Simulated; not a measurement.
# As2Mg4F6PtMn, PBE: a self-consistent calculation at fixed positions

Program: an electronic-structure code (development build), plane waves with its own PAW datasets. The cell is a stack of two films. It was generated, and needn't be a real material.

## Input

Lengths are in Å, energies in eV and positions fractional. Keys for the starting density, mixing and convergence are left out.

```yaml
crystal:
  lattice:
    - [4.851945, -0.075927, -0.09125]
    - [2.360218, 4.408947, 0.054561]
    - [-0.244743, 0.310281, 13.419932]
  atoms:
    - { symbol: As, position: [0.474172, 0.475724, 0.114161] }
    - { symbol: As, position: [0.813034, 0.811046, 0.387333] }
    - { symbol: Mg, position: [0.877011, 0.812259, 0.219626] }
    - { symbol: Mg, position: [0.150387, 0.158786, 0.466143] }
    - { symbol: Mg, position: [0.190473, 0.135995, 0.062326] }
    - { symbol: Mg, position: [0.465013, 0.510485, 0.329349] }
    - { symbol: F, position: [0.368296, 0.834803, 0.614616] }
    - { symbol: F, position: [0.754128, 0.099116, 0.606672] }
    - { symbol: F, position: [0.160532, 0.452638, 0.618225] }
    - { symbol: F, position: [0.855715, 0.711882, 0.799795] }
    - { symbol: F, position: [0.473683, 0.464546, 0.808377] }
    - { symbol: F, position: [0.062331, 0.067128, 0.804065] }
    - { symbol: Pt, position: [0.088139, 0.802716, 0.709426] }
    - { symbol: Mn, position: [0.760916, 0.515862, 0.90354] }
kpoints:
  mp_grid: { grid: [4, 4, 2], shift: [0.0, 0.5, 0.5] }
magnetization:
  spin_polarized: false
scf:
  occupations: { method: fermi_dirac }
  lower_state_search: "off"
hamiltonian:
  pseudopotentials: { kind: paw }
  xc: pbe
basis:
  ecutwfc: 420
```

## Result

- Free energy: -38672.1403 eV per cell, -2762.2957 eV per atom (its zero depends on the PAW datasets)
- Energy extrapolated to zero smearing: -38671.8924 eV per cell
- Valence electrons: 145
- k-points at the start of the run: 16
- Spin: not polarised

Electrons near each atom are the smooth valence density's integral over a sphere (radii in Å: As 1.40, Mg 1.40, F 0.96, Pt 1.40, Mn 1.40). The spheres may overlap, only waves up to 11 Å⁻¹ are summed, and the values aren't ionic charges.

| Atom | Electrons |
|---|---|
| As 1 | 13.88 |
| As 2 | 14.05 |
| Mg 3 | 9.00 |
| Mg 4 | 8.54 |
| Mg 5 | 8.75 |
| Mg 6 | 8.77 |
| F 7 | 6.68 |
| F 8 | 6.60 |
| F 9 | 6.64 |
| F 10 | 6.80 |
| F 11 | 6.63 |
| F 12 | 6.77 |
| Pt 13 | 17.43 |
| Mn 14 | 14.25 |

Long-wave Fourier components of the smooth valence density, as its integral over the cell times exp(-iG·r), in electrons:

| h k l | d, Å | Re | Im |
|---|---|---|---|
| 0 0 1 | 13.403 | -4.64 | 15.5 |
| 0 0 2 | 6.702 | -16.5 | -0.91 |
| 0 0 3 | 4.468 | 0.96 | -17.4 |
| 0 1 0 | 4.442 | -10.3 | 20.9 |
| 1 0 0 | 4.309 | 13.3 | 2.06 |
| 0 1 1 | 4.274 | -25.9 | -6.60 |
| 1 1 0 | 4.204 | 14.7 | 6.42 |
| 1 0 -1 | 4.168 | -17.1 | -12.4 |
| 0 1 -1 | 4.161 | -16.3 | -12.3 |
| 1 0 1 | 4.039 | -3.19 | 23.5 |
| 1 1 -1 | 4.023 | -1.57 | -25.2 |
| 1 1 1 | 4.000 | 15.1 | -7.10 |
| 0 1 2 | 3.781 | -5.36 | -37.3 |
| 1 0 -2 | 3.716 | 21.7 | -9.59 |

This state isn't known to be the ground state.
